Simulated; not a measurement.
# F6AuO2, PBEsol with spin-orbit coupling: a self-consistent calculation at fixed positions

Program: an electronic-structure code (development build), plane waves with its own PAW datasets. The cell matches entry 1510147 of the Crystallography Open Database, at 1.006 times its volume per atom.

## Input

Lengths are in Å, energies in eV and positions fractional. Keys for the starting density, mixing and convergence are left out.

```yaml
crystal:
  lattice:
    - [4.942875, 0.0, 0.0]
    - [-1.044075, 4.872245, 0.0]
    - [-0.05542, -1.018905, 4.911132]
  atoms:
    - { symbol: F, position: [0.306, 0.951, 0.202] }
    - { symbol: F, position: [0.694, 0.049, 0.798] }
    - { symbol: Au, position: [0.0, 0.0, 0.0] }
    - { symbol: F, position: [0.227, 0.318, 0.909] }
    - { symbol: F, position: [0.773, 0.682, 0.091] }
    - { symbol: O, position: [0.459, 0.569, 0.448] }
    - { symbol: O, position: [0.541, 0.431, 0.552] }
    - { symbol: F, position: [0.083, 0.764, 0.679] }
    - { symbol: F, position: [0.917, 0.236, 0.321] }
kpoints:
  mp_grid: { grid: [4, 4, 4], shift: [0.0, 0.0, 0.5] }
magnetization:
  noncollinear: true
  spin_orbit: true
scf:
  occupations: { method: fermi_dirac, width: 0.0157 }
hamiltonian:
  pseudopotentials: { kind: paw_fr }
  xc: pbesol
basis:
  ecutwfc: 420
```

## Result

- Free energy: -18952.1984 eV per cell, -2105.7998 eV per atom (its zero depends on the PAW datasets)
- Energy extrapolated to zero smearing: -18952.1895 eV per cell
- Valence electrons: 73
- k-points at the start of the run: 32
- Spin: spinor wavefunctions, with every site's spin moment under 0.01 μB

Electrons near each atom are the smooth valence density's integral over a sphere (radii in Å: F 0.96, Au 1.40, O 0.95). The spheres may overlap, only waves up to 11 Å⁻¹ are summed, and the values aren't ionic charges.

| Atom | Electrons |
|---|---|
| F 1 | 6.66 |
| F 2 | 6.66 |
| Au 3 | 18.92 |
| F 4 | 6.67 |
| F 5 | 6.67 |
| O 6 | 6.23 |
| O 7 | 6.23 |
| F 8 | 6.65 |
| F 9 | 6.65 |

Long-wave Fourier components of the smooth valence density, as its integral over the cell times exp(-iG·r), in electrons:

| h k l | d, Å | Re | Im |
|---|---|---|---|
| 0 0 1 | 4.911 | 14.6 | 0.00 |
| 1 0 0 | 4.826 | 13.8 | 0.00 |
| 0 1 0 | 4.771 | 13.9 | 0.00 |
| 0 1 -1 | 3.833 | 20.2 | 0.00 |
| 1 -1 0 | 3.832 | 18.1 | 0.00 |
| 1 0 -1 | 3.540 | 16.5 | 0.00 |
| 1 0 1 | 3.352 | 16.4 | 0.00 |
| 1 -1 1 | 3.214 | 12.8 | 0.00 |
| 0 1 1 | 3.120 | 17.5 | 0.00 |
| 1 1 0 | 3.077 | 14.9 | 0.00 |
| 1 -1 -1 | 2.859 | 13.2 | 0.00 |
| 1 1 -1 | 2.827 | 11.9 | 0.00 |
| 0 0 2 | 2.456 | 4.98 | 0.00 |
| 1 1 1 | 2.432 | -25.2 | 0.00 |

A later search on this cell and these settings reached a lower state, so the state above isn't the ground state.
